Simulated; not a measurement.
# Na3F3O3V, PBE: a self-consistent calculation at fixed positions

Program: an electronic-structure code (development build), plane waves with its own PAW datasets. The cell is a known structure type with other elements put in, then strained and with its atoms displaced. It was generated, and needn't be a real material.

## Input

Lengths are in Å, energies in eV and positions fractional. Keys for the starting density, mixing and convergence are left out.

```yaml
crystal:
  lattice:
    - [-0.032386, -3.232521, 4.693628]
    - [2.809153, -1.783898, -4.750925]
    - [5.935235, -0.018749, -0.053924]
  atoms:
    - { symbol: Na, position: [0.228653, 0.447171, 0.317566] }
    - { symbol: F, position: [0.829732, 0.967042, 0.675047] }
    - { symbol: F, position: [0.365375, 0.202379, 0.681229] }
    - { symbol: F, position: [0.137032, 0.469811, 0.685313] }
    - { symbol: O, position: [0.247467, 0.157174, 0.151534] }
    - { symbol: O, position: [0.695652, 0.945511, 0.143881] }
    - { symbol: O, position: [0.8931, 0.583696, 0.153568] }
    - { symbol: V, position: [0.990264, 0.992785, 0.006454] }
    - { symbol: Na, position: [0.752029, 0.48291, 0.78494] }
    - { symbol: Na, position: [0.523293, 0.034009, 0.460029] }
kpoints:
  mp_grid: { grid: [4, 4, 4], shift: [0.0, 0.0, 0.5] }
magnetization:
  spin_polarized: false
scf:
  occupations: { method: fermi_dirac, width: 0.0977 }
  lower_state_search: "off"
hamiltonian:
  pseudopotentials: { kind: paw }
  xc: pbe
basis:
  ecutwfc: 420
```

## Result

- Free energy: -11505.7059 eV per cell, -1150.5706 eV per atom (its zero depends on the PAW datasets)
- Energy extrapolated to zero smearing: -11505.5812 eV per cell
- Valence electrons: 79
- k-points at the start of the run: 32
- Spin: not polarised

Electrons near each atom are the smooth valence density's integral over a sphere (radii in Å: Na 1.40, F 0.96, O 0.95, V 1.40). The spheres may overlap, only waves up to 11 Å⁻¹ are summed, and the values aren't ionic charges.

| Atom | Electrons |
|---|---|
| Na 1 | 8.37 |
| F 2 | 6.68 |
| F 3 | 6.67 |
| F 4 | 6.68 |
| O 5 | 5.54 |
| O 6 | 5.61 |
| O 7 | 5.53 |
| V 8 | 13.54 |
| Na 9 | 8.29 |
| Na 10 | 8.35 |

Long-wave Fourier components of the smooth valence density, as its integral over the cell times exp(-iG·r), in electrons:

| h k l | d, Å | Re | Im |
|---|---|---|---|
| 0 0 1 | 4.903 | 2.76 | 2.62 |
| 0 1 1 | 4.746 | 9.04 | 1.27 |
| 1 -1 0 | 4.714 | 10.1 | 2.01 |
| 1 0 0 | 4.677 | 9.27 | 0.81 |
| 0 1 0 | 4.142 | 7.66 | -10.2 |
| 1 -1 -1 | 4.134 | 8.41 | -8.14 |
| 1 0 1 | 4.086 | 8.77 | 8.56 |
| 0 1 2 | 2.966 | 21.7 | -4.87 |
| 1 -1 1 | 2.953 | 19.8 | -5.56 |
| 1 0 -1 | 2.952 | 21.0 | 5.42 |
| 1 -2 -1 | 2.900 | 16.8 | -0.85 |
| 1 1 1 | 2.866 | 14.6 | -3.43 |
| 2 -1 0 | 2.849 | 16.8 | 0.66 |
| 1 -1 -2 | 2.538 | -0.48 | 7.57 |

This state isn't known to be the ground state.
